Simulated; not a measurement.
# Ir4Sm2, PBE: a self-consistent calculation at fixed positions

Program: an electronic-structure code (development build), plane waves with its own PAW datasets. The cell is a known structure type with other elements put in, then strained and with its atoms displaced. It was generated, and needn't be a real material.

## Input

Lengths are in Å, energies in eV and positions fractional. Keys for the starting density, mixing and convergence are left out.

```yaml
crystal:
  lattice:
    - [-0.026946, 3.741409, 3.823694]
    - [3.83413, 0.049535, 3.747213]
    - [3.822648, 3.653446, 0.061018]
  atoms:
    - { symbol: Ir, position: [0.635975, 0.607392, 0.618398] }
    - { symbol: Ir, position: [0.113754, 0.607251, 0.659966] }
    - { symbol: Ir, position: [0.634054, 0.67778, 0.021263] }
    - { symbol: Ir, position: [0.631176, 0.137626, 0.579426] }
    - { symbol: Sm, position: [0.049796, 0.987786, 0.999629] }
    - { symbol: Sm, position: [0.214517, 0.237476, 0.28159] }
kpoints:
  mp_grid: { grid: [4, 4, 4], shift: [0.0, 0.0, 0.5] }
magnetization:
  spin_polarized: false
scf:
  occupations: { method: fermi_dirac }
  lower_state_search: "off"
hamiltonian:
  pseudopotentials: { kind: paw }
  xc: pbe
basis:
  ecutwfc: 420
```

## Result

- Free energy: -64223.6428 eV per cell, -10703.9405 eV per atom (its zero depends on the PAW datasets)
- Energy extrapolated to zero smearing: -64222.9922 eV per cell
- Valence electrons: 100
- k-points at the start of the run: 32
- Spin: not polarised

Electrons near each atom are the smooth valence density's integral over a sphere (radii in Å: Ir 1.40, Sm 1.40). The spheres may overlap, only waves up to 11 Å⁻¹ are summed, and the values aren't ionic charges.

| Atom | Electrons |
|---|---|
| Ir 1 | 16.26 |
| Ir 2 | 16.33 |
| Ir 3 | 16.58 |
| Ir 4 | 16.32 |
| Sm 5 | 13.97 |
| Sm 6 | 13.91 |

Long-wave Fourier components of the smooth valence density, as its integral over the cell times exp(-iG·r), in electrons:

| h k l | d, Å | Re | Im |
|---|---|---|---|
| 1 0 0 | 4.410 | -2.66 | 5.72 |
| 1 1 1 | 4.369 | -5.09 | -12.0 |
| 0 1 0 | 4.289 | -5.11 | 7.33 |
| 0 0 1 | 4.271 | -5.82 | 12.9 |
| 0 1 1 | 3.842 | -5.74 | 1.43 |
| 1 1 0 | 3.753 | -4.60 | -4.98 |
| 1 0 1 | 3.671 | -2.75 | -5.25 |
| 1 0 -1 | 2.690 | 16.2 | 0.22 |
| 1 2 1 | 2.679 | 15.1 | -2.27 |
| 2 1 1 | 2.674 | 13.3 | 0.98 |
| 1 -1 0 | 2.667 | 14.0 | -0.97 |
| 1 1 2 | 2.641 | 17.0 | -8.88 |
| 0 1 -1 | 2.577 | 18.1 | 15.9 |
| 1 -1 -1 | 2.319 | 14.7 | 12.3 |

This state isn't known to be the ground state.
